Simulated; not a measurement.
# Ge3Pd3Mn3, a composed functional: a self-consistent calculation at fixed positions

Program: an electronic-structure code (development build), plane waves with its own PAW datasets. The cell matches entry 1535991 of the Crystallography Open Database, at 1.012 times its volume per atom.

## Input

Lengths are in Å, energies in eV and positions fractional. Keys for the starting density, mixing and convergence are left out.

```yaml
crystal:
  lattice:
    - [6.66653466, 0.0, 0.0]
    - [-3.33326733, 5.77338571, 0.0]
    - [0.0, 0.0, 3.59183529]
  atoms:
    - { symbol: Ge, position: [0.3333, 0.6667, 0.0] }
    - { symbol: Ge, position: [0.6667, 0.3333, 0.0] }
    - { symbol: Ge, position: [0.0, 0.0, 0.5] }
    - { symbol: Pd, position: [0.2589, 0.0, 0.0] }
    - { symbol: Pd, position: [0.7411, 0.7411, 0.0] }
    - { symbol: Pd, position: [0.0, 0.2589, 0.0] }
    - { symbol: Mn, position: [0.5914, 0.0, 0.5] }
    - { symbol: Mn, position: [0.4086, 0.4086, 0.5] }
    - { symbol: Mn, position: [0.0, 0.5914, 0.5] }
kpoints:
  mp_grid: { grid: [3, 3, 5], shift: [0.0, 0.0, 0.0] }
magnetization:
  spin_polarized: false
scf:
  occupations: { method: methfessel_paxton, width: 0.0113 }
  lower_state_search: "off"
hamiltonian:
  pseudopotentials: { kind: paw }
  xc:
    exchange: { pbe: { weight: 1.0, kappa: 1.2, mu: 0.1698 } }
    correlation: pbesol
basis:
  ecutwfc: 420
```

## Result

- Free energy: -45339.2280 eV per cell, -5037.6920 eV per atom (its zero depends on the PAW datasets)
- Energy extrapolated to zero smearing: -45339.2281 eV per cell
- Valence electrons: 141
- k-points at the start of the run: 12
- Spin: not polarised

Electrons near each atom are the smooth valence density's integral over a sphere (radii in Å: Ge 1.40, Pd 1.40, Mn 1.40). The spheres may overlap, only waves up to 11 Å⁻¹ are summed, and the values aren't ionic charges.

| Atom | Electrons |
|---|---|
| Ge 1 | 13.16 |
| Ge 2 | 13.16 |
| Ge 3 | 13.39 |
| Pd 4 | 17.50 |
| Pd 5 | 17.50 |
| Pd 6 | 17.50 |
| Mn 7 | 14.23 |
| Mn 8 | 14.23 |
| Mn 9 | 14.23 |

Long-wave Fourier components of the smooth valence density, as its integral over the cell times exp(-iG·r), in electrons:

| h k l | d, Å | Re | Im |
|---|---|---|---|
| 1 -1 0 | 5.773 | 4.97 | 0.00 |
| 0 1 0 | 5.773 | 4.98 | 0.00 |
| 1 0 0 | 5.773 | 4.98 | 0.00 |
| 0 0 1 | 3.592 | 15.7 | 0.00 |
| 1 -2 0 | 3.333 | 2.68 | -4.45 |
| 2 -1 0 | 3.333 | 2.68 | 4.45 |
| 1 1 0 | 3.333 | 2.68 | -4.45 |
| 1 -1 1 | 3.050 | -1.91 | 0.00 |
| 1 -1 -1 | 3.050 | -1.91 | 0.00 |
| 0 1 1 | 3.050 | -1.90 | 0.00 |
| 0 1 -1 | 3.050 | -1.90 | 0.00 |
| 1 0 1 | 3.050 | -1.90 | 0.00 |
| 1 0 -1 | 3.050 | -1.90 | 0.00 |
| 2 -2 0 | 2.887 | 7.27 | 0.00 |

This state isn't known to be the ground state.
